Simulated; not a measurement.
# S8Cr5K, r2SCAN: a self-consistent calculation at fixed positions

Program: an electronic-structure code (development build), plane waves with its own PAW datasets. The cell matches entry 1537445 of the Crystallography Open Database, at 0.983 times its volume per atom.

## Input

Lengths are in Å, energies in eV and positions fractional. Keys for the starting density, mixing and convergence are left out.

```yaml
crystal:
  lattice:
    - [0.0, 3.427572, 0.0]
    - [8.848844, -1.713786, 0.0]
    - [2.212788, 0.0, -8.258222]
  atoms:
    - { symbol: S, position: [0.0849, 0.1698, 0.1769] }
    - { symbol: S, position: [0.9151, 0.8302, 0.8231] }
    - { symbol: S, position: [0.239, 0.478, 0.843] }
    - { symbol: S, position: [0.761, 0.522, 0.157] }
    - { symbol: Cr, position: [0.0, 0.0, 0.0] }
    - { symbol: Cr, position: [0.3428, 0.6856, 0.9783] }
    - { symbol: Cr, position: [0.6572, 0.3144, 0.0217] }
    - { symbol: Cr, position: [0.2945, 0.589, 0.3372] }
    - { symbol: Cr, position: [0.7055, 0.411, 0.6628] }
    - { symbol: S, position: [0.5754, 0.1508, 0.8437] }
    - { symbol: S, position: [0.4246, 0.8492, 0.1563] }
    - { symbol: S, position: [0.1685, 0.337, 0.51] }
    - { symbol: S, position: [0.8315, 0.663, 0.49] }
    - { symbol: K, position: [0.5, 0.0, 0.5] }
kpoints:
  mp_grid: { grid: [5, 2, 2], shift: [0.0, 0.0, 0.5] }
magnetization:
  spin_polarized: false
scf:
  occupations: { method: fermi_dirac }
  lower_state_search: "off"
hamiltonian:
  pseudopotentials: { kind: paw }
  xc: r2scan
basis:
  ecutwfc: 500
```

## Result

- Free energy: -25710.3125 eV per cell, -1836.4509 eV per atom (its zero depends on the PAW datasets)
- Energy extrapolated to zero smearing: -25709.9860 eV per cell
- Valence electrons: 127
- k-points at the start of the run: 10
- Spin: not polarised

Electrons near each atom are the smooth valence density's integral over a sphere (radii in Å: S 1.32, Cr 1.40, K 1.40). The spheres may overlap, only waves up to 11 Å⁻¹ are summed, and the values aren't ionic charges.

| Atom | Electrons |
|---|---|
| S 1 | 5.43 |
| S 2 | 5.43 |
| S 3 | 5.46 |
| S 4 | 5.46 |
| Cr 5 | 13.58 |
| Cr 6 | 13.51 |
| Cr 7 | 13.51 |
| Cr 8 | 13.51 |
| Cr 9 | 13.51 |
| S 10 | 5.50 |
| S 11 | 5.50 |
| S 12 | 5.43 |
| S 13 | 5.43 |
| K 14 | 7.83 |

Long-wave Fourier components of the smooth valence density, as its integral over the cell times exp(-iG·r), in electrons:

| h k l | d, Å | Re | Im |
|---|---|---|---|
| 0 1 0 | 8.547 | -16.2 | 0.00 |
| 0 0 1 | 8.258 | 23.3 | 0.00 |
| 0 1 1 | 6.898 | 20.5 | 0.00 |
| 0 1 -1 | 5.294 | 2.61 | 0.00 |
| 0 2 1 | 4.274 | -28.0 | 0.00 |
| 0 2 0 | 4.274 | 8.95 | 0.00 |
| 0 1 2 | 4.164 | -2.91 | 0.00 |
| 0 0 2 | 4.129 | 25.4 | 0.00 |
| 0 2 2 | 3.449 | 16.3 | 0.00 |
| 0 2 -1 | 3.449 | 4.94 | 0.00 |
| 0 1 -2 | 3.390 | 25.6 | 0.00 |
| 1 0 0 | 3.361 | -8.68 | 0.00 |
| 1 -1 0 | 3.361 | -8.68 | 0.00 |
| 1 0 1 | 3.170 | -9.44 | 0.00 |

This state isn't known to be the ground state.
